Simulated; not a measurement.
# N2Cu4, a composed functional: a self-consistent calculation at fixed positions

Program: an electronic-structure code (development build), plane waves with its own PAW datasets. The cell is a known structure type with other elements put in, at an estimated volume. It was generated, and needn't be a real material.

## Input

Lengths are in Å, energies in eV and positions fractional. Keys for the starting density, mixing and convergence are left out.

```yaml
crystal:
  lattice:
    - [0.0, 3.91144835, 3.91144835]
    - [3.91144835, 0.0, 3.91144835]
    - [3.91144835, 3.91144835, 0.0]
  atoms:
    - { symbol: "N", position: [0.0, 0.0, 0.0] }
    - { symbol: "N", position: [0.25, 0.25, 0.25] }
    - { symbol: Cu, position: [0.125, 0.125, 0.125], spin: 1.0 }
    - { symbol: Cu, position: [0.625, 0.125, 0.125], spin: 1.0 }
    - { symbol: Cu, position: [0.125, 0.125, 0.625], spin: 1.0 }
    - { symbol: Cu, position: [0.125, 0.625, 0.125], spin: 1.0 }
kpoints:
  mp_grid: { grid: [2, 2, 2], shift: [0, 0, 0] }
magnetization:
  spin_polarized: true
scf:
  occupations: { method: fermi_dirac }
hamiltonian:
  pseudopotentials: { kind: paw }
  xc: { exchange: pbe, correlation: pbe, exx: { coeff: 0.065 } }
basis:
  ecutwfc: 420
```

## Result

The hybrid ran on the mesh above. Its free energy and density were then corrected to a 4×4×4 mesh, by adding the change that a PBE run showed between the two meshes.

- Free energy: -27262.2318 eV per cell, -4543.7053 eV per atom (its zero depends on the PAW datasets)
- Valence electrons: 86
- k-points at the start of the run: 3
- Spin: collinear
- Total spin moment of the cell: about 1.2 μB

Electrons near each atom are the smooth valence density's integral over a sphere (radii in Å: N 1.02, Cu 1.40). The spheres may overlap, only waves up to 11 Å⁻¹ are summed, and the values aren't ionic charges. The spin moments are the program's own, from other spheres that don't overlap.

| Atom | Electrons | Spin moment, μB |
|---|---|---|
| N 1 | 5.61 | 0.20 |
| N 2 | 5.61 | 0.20 |
| Cu 3 | 19.75 | 0.17 |
| Cu 4 | 19.75 | 0.17 |
| Cu 5 | 19.75 | 0.17 |
| Cu 6 | 19.75 | 0.17 |

Long-wave Fourier components of the smooth valence density, as its integral over the cell times exp(-iG·r), in electrons:

| h k l | d, Å | Re | Im |
|---|---|---|---|
| 0 0 1 | 4.517 | 27.8 | -27.8 |
| 0 1 0 | 4.517 | 27.8 | -27.8 |
| 1 0 0 | 4.517 | 27.8 | -27.8 |
| 1 1 1 | 4.517 | 27.8 | 27.8 |
| 0 1 -1 | 2.766 | 6.40 | 0.00 |
| 1 0 -1 | 2.766 | 6.40 | 0.00 |
| 1 1 2 | 2.766 | 6.40 | 0.00 |
| 1 2 1 | 2.766 | 6.40 | 0.00 |
| 1 -1 0 | 2.766 | 6.40 | 0.00 |
| 2 1 1 | 2.766 | 6.40 | 0.00 |
| 0 1 2 | 2.359 | -15.4 | -15.4 |
| 0 2 1 | 2.359 | -15.4 | -15.4 |
| 1 0 2 | 2.359 | -15.4 | -15.4 |
| 1 1 -1 | 2.359 | -15.4 | 15.4 |

This state isn't known to be the ground state.
